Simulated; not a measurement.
# Pt2TmIn, PBE: a self-consistent calculation at fixed positions

Program: an electronic-structure code (development build), plane waves with its own PAW datasets. The cell is a known structure type with other elements put in, then strained and with its atoms displaced. It was generated, and needn't be a real material.

## Input

Lengths are in Å, energies in eV and positions fractional. Keys for the starting density, mixing and convergence are left out.

```yaml
crystal:
  lattice:
    - [-0.008162, 3.415147, 3.351307]
    - [3.371471, 0.045434, 3.297712]
    - [3.428759, 3.41884, -0.011855]
  atoms:
    - { symbol: Pt, position: [0.249698, 0.26371, 0.238689] }
    - { symbol: Pt, position: [0.750335, 0.748176, 0.764543] }
    - { symbol: Tm, position: [0.478626, 0.494749, 0.531994] }
    - { symbol: In, position: [0.015488, 0.97277, 0.996735] }
kpoints:
  mp_grid: { grid: [5, 5, 5], shift: [0.0, 0.5, 0.5] }
magnetization:
  spin_polarized: true
scf:
  occupations: { method: fermi_dirac, width: 0.1484 }
hamiltonian:
  pseudopotentials: { kind: paw }
  xc: pbe
basis:
  ecutwfc: 420
```

## Result

- Free energy: -43558.6730 eV per cell, -10889.6682 eV per atom (its zero depends on the PAW datasets)
- Energy extrapolated to zero smearing: -43558.4253 eV per cell
- Valence electrons: 72
- k-points at the start of the run: 63
- Spin: collinear
- Total spin moment of the cell: about 1.5 μB

Electrons near each atom are the smooth valence density's integral over a sphere (radii in Å: Pt 1.40, Tm 1.40, In 1.40). The spheres may overlap, only waves up to 11 Å⁻¹ are summed, and the values aren't ionic charges. The spin moments are the program's own, from other spheres that don't overlap.

| Atom | Electrons | Spin moment, μB |
|---|---|---|
| Pt 1 | 16.97 | 0.01 |
| Pt 2 | 16.95 | 0.01 |
| Tm 3 | 21.00 | 1.50 |
| In 4 | 11.52 | 0.00 |

Long-wave Fourier components of the smooth valence density, as its integral over the cell times exp(-iG·r), in electrons:

| h k l | d, Å | Re | Im |
|---|---|---|---|
| 0 0 1 | 3.925 | -6.25 | 3.76 |
| 1 0 0 | 3.921 | -8.60 | -3.30 |
| 1 1 1 | 3.907 | -9.71 | 1.51 |
| 0 1 0 | 3.838 | -10.1 | 1.00 |
| 0 1 1 | 3.403 | 0.60 | -0.07 |
| 1 0 1 | 3.394 | 0.99 | -1.53 |
| 1 1 0 | 3.330 | 0.83 | 4.30 |
| 1 1 2 | 2.421 | 36.2 | -3.45 |
| 1 0 -1 | 2.404 | 35.6 | 3.91 |
| 2 1 1 | 2.392 | 36.2 | 0.53 |
| 1 -1 0 | 2.386 | 35.8 | 0.42 |
| 0 1 -1 | 2.362 | 35.2 | 3.52 |
| 1 2 1 | 2.357 | 35.4 | 0.12 |
| 0 1 2 | 2.065 | -7.77 | 5.44 |

This state isn't known to be the ground state. An open f shell has many self-consistent states, and a run often ends in a higher one.
